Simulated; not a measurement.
# Ti4C2S2, PBE: a self-consistent calculation at fixed positions

Program: an electronic-structure code (development build), plane waves with its own PAW datasets. The cell is strained, with displaced atoms. It was generated, and needn't be a real material.

## Input

Lengths are in Å, energies in eV and positions fractional. Keys for the starting density, mixing and convergence are left out.

```yaml
crystal:
  lattice:
    - [1.609293, 2.768128, 0.000917]
    - [-1.574048, 2.74778, -0.047094]
    - [0.167515, -0.09302, 10.973674]
  atoms:
    - { symbol: Ti, position: [0.384475, 0.286158, 0.083696], spin: 1, spin_axis: [0.68255, 0.61659, -0.39236] }
    - { symbol: Ti, position: [0.759088, 0.665478, 0.606414], spin: 1, spin_axis: [0.46638, 0.28379, 0.83783] }
    - { symbol: Ti, position: [0.373166, 0.368658, 0.384809], spin: 1, spin_axis: [-0.69812, 0.44083, 0.56418] }
    - { symbol: Ti, position: [0.603917, 0.665331, 0.895806], spin: 1, spin_axis: [-0.36318, -0.65662, 0.66102] }
    - { symbol: C, position: [0.006174, 0.908824, 0.990916] }
    - { symbol: C, position: [0.968831, 0.008344, 0.493625] }
    - { symbol: S, position: [0.631747, 0.688767, 0.247189] }
    - { symbol: S, position: [0.290288, 0.352092, 0.746819] }
kpoints:
  mp_grid: { grid: [6, 7, 2], shift: [0.0, 0.5, 0.0] }
magnetization:
  noncollinear: true
  spin_orbit: false
scf:
  occupations: { method: fermi_dirac }
hamiltonian:
  pseudopotentials: { kind: paw }
  xc: pbe
basis:
  ecutwfc: 420
```

## Result

- Free energy: -12312.3116 eV per cell, -1539.0389 eV per atom (its zero depends on the PAW datasets)
- Energy extrapolated to zero smearing: -12312.2649 eV per cell
- Valence electrons: 68
- k-points at the start of the run: 84
- Spin: spinor wavefunctions, with every site's spin moment under 0.01 μB

Electrons near each atom are the smooth valence density's integral over a sphere (radii in Å: Ti 1.40, C 1.06, S 1.32). The spheres may overlap, only waves up to 11 Å⁻¹ are summed, and the values aren't ionic charges.

| Atom | Electrons |
|---|---|
| Ti 1 | 11.55 |
| Ti 2 | 11.55 |
| Ti 3 | 11.52 |
| Ti 4 | 11.68 |
| C 5 | 4.10 |
| C 6 | 3.90 |
| S 7 | 5.73 |
| S 8 | 5.82 |

Long-wave Fourier components of the smooth valence density, as its integral over the cell times exp(-iG·r), in electrons:

| h k l | d, Å | Re | Im |
|---|---|---|---|
| 0 0 1 | 10.969 | 1.42 | 0.81 |
| 0 0 2 | 5.484 | 8.83 | 1.53 |
| 0 0 3 | 3.656 | 5.09 | 0.23 |
| 1 0 0 | 2.772 | -12.7 | 1.36 |
| 1 1 0 | 2.757 | -8.77 | 4.10 |
| 0 0 4 | 2.742 | -13.1 | -2.69 |
| 0 1 0 | 2.741 | -11.1 | 1.51 |
| 1 0 1 | 2.699 | -13.6 | 0.90 |
| 1 1 -1 | 2.685 | -8.28 | 0.71 |
| 0 1 -1 | 2.681 | 11.7 | 0.35 |
| 1 0 -1 | 2.676 | 2.96 | -6.28 |
| 1 1 1 | 2.663 | 10.8 | -4.82 |
| 0 1 1 | 2.637 | -8.09 | -1.41 |
| 1 0 2 | 2.492 | 4.56 | -4.45 |

This state isn't known to be the ground state.
